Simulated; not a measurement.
# K8F7N, r2SCAN: a self-consistent calculation at fixed positions

Program: an electronic-structure code (development build), plane waves with its own PAW datasets. The cell is a crystal's, with a point defect. It was generated, and needn't be a real material.

## Input

Lengths are in Å, energies in eV and positions fractional. Keys for the starting density, mixing and convergence are left out.

```yaml
crystal:
  lattice:
    - [0.0, 5.30055192, 5.30055192]
    - [5.30055192, 0.0, 5.30055192]
    - [5.30055192, 5.30055192, 0.0]
  atoms:
    - { symbol: K, position: [0.0, 0.0, 0.0] }
    - { symbol: K, position: [0.000952258, 0.000952258, 0.499047742] }
    - { symbol: K, position: [0.000952258, 0.499047742, 0.000952258] }
    - { symbol: K, position: [0.000952258, 0.499047742, 0.499047742] }
    - { symbol: K, position: [0.499047742, 0.000952258, 0.000952258] }
    - { symbol: K, position: [0.499047742, 0.000952258, 0.499047742] }
    - { symbol: K, position: [0.499047742, 0.499047742, 0.000952258] }
    - { symbol: K, position: [0.5, 0.5, 0.5] }
    - { symbol: F, position: [0.25, 0.25, 0.25] }
    - { symbol: F, position: [0.25, 0.25, 0.75] }
    - { symbol: F, position: [0.25, 0.75, 0.25] }
    - { symbol: F, position: [0.25, 0.75, 0.75] }
    - { symbol: F, position: [0.75, 0.25, 0.25] }
    - { symbol: F, position: [0.75, 0.25, 0.75] }
    - { symbol: F, position: [0.75, 0.75, 0.25] }
    - { symbol: "N", position: [0.75, 0.75, 0.75], spin: 2.0 }
kpoints:
  mp_grid: { grid: [3, 3, 3], shift: [0.0, 0.0, 0.0] }
magnetization:
  spin_polarized: true
scf:
  occupations: { method: fermi_dirac, width: 0.042 }
hamiltonian:
  pseudopotentials: { kind: paw }
  xc: r2scan
basis:
  ecutwfc: 500
```

## Result

- Free energy: -18410.9273 eV per cell, -1150.6830 eV per atom (its zero depends on the PAW datasets)
- Energy extrapolated to zero smearing: -18410.9273 eV per cell
- Valence electrons: 126
- k-points at the start of the run: 14 (the crystal's symmetry wasn't imposed)
- Spin: collinear
- Total spin moment of the cell: about 2.0 μB

Electrons near each atom are the smooth valence density's integral over a sphere (radii in Å: K 1.40, F 0.96, N 1.02). The spheres may overlap, only waves up to 11 Å⁻¹ are summed, and the values aren't ionic charges. The spin moments are the program's own, from other spheres that don't overlap.

| Atom | Electrons | Spin moment, μB |
|---|---|---|
| K 1 | 7.87 | 0.00 |
| K 2 | 7.88 | 0.02 |
| K 3 | 7.90 | 0.00 |
| K 4 | 7.88 | 0.02 |
| K 5 | 7.88 | 0.02 |
| K 6 | 7.90 | 0.00 |
| K 7 | 7.88 | 0.02 |
| K 8 | 7.87 | 0.00 |
| F 9 | 6.72 | 0.01 |
| F 10 | 6.72 | 0.00 |
| F 11 | 6.72 | 0.00 |
| F 12 | 6.72 | 0.00 |
| F 13 | 6.72 | 0.00 |
| F 14 | 6.72 | 0.00 |
| F 15 | 6.72 | 0.00 |
| N 16 | 4.42 | 1.68 |

Long-wave Fourier components of the smooth valence density, as its integral over the cell times exp(-iG·r), in electrons:

| h k l | d, Å | Re | Im |
|---|---|---|---|
| 0 0 1 | 6.121 | 0.00 | -2.38 |
| 0 1 0 | 6.121 | 0.00 | -2.38 |
| 1 0 0 | 6.121 | 0.00 | -2.38 |
| 1 1 1 | 6.121 | 0.00 | 2.38 |
| 0 1 1 | 5.301 | 2.07 | 0.00 |
| 1 0 1 | 5.301 | 2.28 | 0.00 |
| 1 1 0 | 5.301 | 2.07 | 0.00 |
| 0 1 -1 | 3.748 | -2.26 | 0.00 |
| 1 0 -1 | 3.748 | -2.10 | 0.00 |
| 1 1 2 | 3.748 | -2.26 | 0.00 |
| 1 2 1 | 3.748 | -2.10 | 0.00 |
| 1 -1 0 | 3.748 | -2.26 | 0.00 |
| 2 1 1 | 3.748 | -2.26 | 0.00 |
| 0 1 2 | 3.196 | 0.00 | 2.09 |

This state isn't known to be the ground state.
